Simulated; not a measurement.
# Ni2F6, LDA +U: a self-consistent calculation at fixed positions

Program: an electronic-structure code (development build), plane waves with its own PAW datasets. The cell is a known structure type with other elements put in, at an estimated volume. It was generated, and needn't be a real material.

## Input

Lengths are in Å, energies in eV and positions fractional. Keys for the starting density, mixing and convergence are left out.

```yaml
crystal:
  lattice:
    - [3.77947926, 0.0, 0.0]
    - [0.0, 3.77947926, 0.0]
    - [0.0, 0.0, 7.55895851]
  atoms:
    - { symbol: Ni, position: [0.0, 0.0, 0.0], spin: 3.0 }
    - { symbol: Ni, position: [0.0, 0.0, 0.5], spin: 3.0 }
    - { symbol: F, position: [0.5, 0.0, 0.0] }
    - { symbol: F, position: [0.5, 0.0, 0.5] }
    - { symbol: F, position: [0.0, 0.5, 0.0] }
    - { symbol: F, position: [0.0, 0.5, 0.5] }
    - { symbol: F, position: [0.0, 0.0, 0.25] }
    - { symbol: F, position: [0.0, 0.0, 0.75] }
kpoints:
  mp_grid: { grid: [5, 5, 3], shift: [0.0, 0.0, 0.0] }
magnetization:
  spin_polarized: true
scf:
  occupations: { method: fermi_dirac }
hamiltonian:
  pseudopotentials: { kind: paw }
  xc: lda
  hubbard:
    projectors: all-electron-ortho-atomic
    sites: [{ species: Ni, l: d, u_eff: 4.67 }]
basis:
  ecutwfc: 420
```

## Result

- Free energy: -16300.0329 eV per cell, -2037.5041 eV per atom (its zero depends on the PAW datasets)
- Energy extrapolated to zero smearing: -16299.9675 eV per cell
- Valence electrons: 78
- k-points at the start of the run: 12
- Spin: collinear
- Total spin moment of the cell: about 2.2 μB

Electrons near each atom are the smooth valence density's integral over a sphere (radii in Å: Ni 1.38, F 0.96). The spheres may overlap, only waves up to 11 Å⁻¹ are summed, and the values aren't ionic charges. The spin moments are the program's own, from other spheres that don't overlap.

| Atom | Electrons | Spin moment, μB |
|---|---|---|
| Ni 1 | 18.32 | 1.23 |
| Ni 2 | 18.32 | 1.23 |
| F 3 | 6.65 | -0.06 |
| F 4 | 6.65 | -0.06 |
| F 5 | 6.65 | -0.06 |
| F 6 | 6.65 | -0.06 |
| F 7 | 6.65 | -0.06 |
| F 8 | 6.65 | -0.06 |

Long-wave Fourier components of the smooth valence density, as the integral over the cell of the density times exp(-iG·r), in electrons:

| h k l | d, Å | Re | Im |
|---|---|---|---|
| 0 1 0 | 3.780 | 40.8 | 0.00 |
| 1 0 0 | 3.780 | 40.8 | 0.00 |
| 0 0 2 | 3.780 | 40.8 | 0.00 |
| 1 1 0 | 2.672 | 14.9 | 0.00 |
| 1 -1 0 | 2.672 | 14.9 | 0.00 |
| 0 1 2 | 2.672 | 14.9 | 0.00 |
| 0 1 -2 | 2.672 | 14.9 | 0.00 |
| 1 0 2 | 2.672 | 14.9 | 0.00 |
| 1 0 -2 | 2.672 | 14.9 | 0.00 |
| 1 1 2 | 2.182 | -3.55 | 0.00 |
| 1 1 -2 | 2.182 | -3.55 | 0.00 |
| 1 -1 2 | 2.182 | -3.55 | 0.00 |
| 1 -1 -2 | 2.182 | -3.55 | 0.00 |
| 0 2 0 | 1.890 | 42.0 | 0.00 |

This state isn't known to be the ground state.
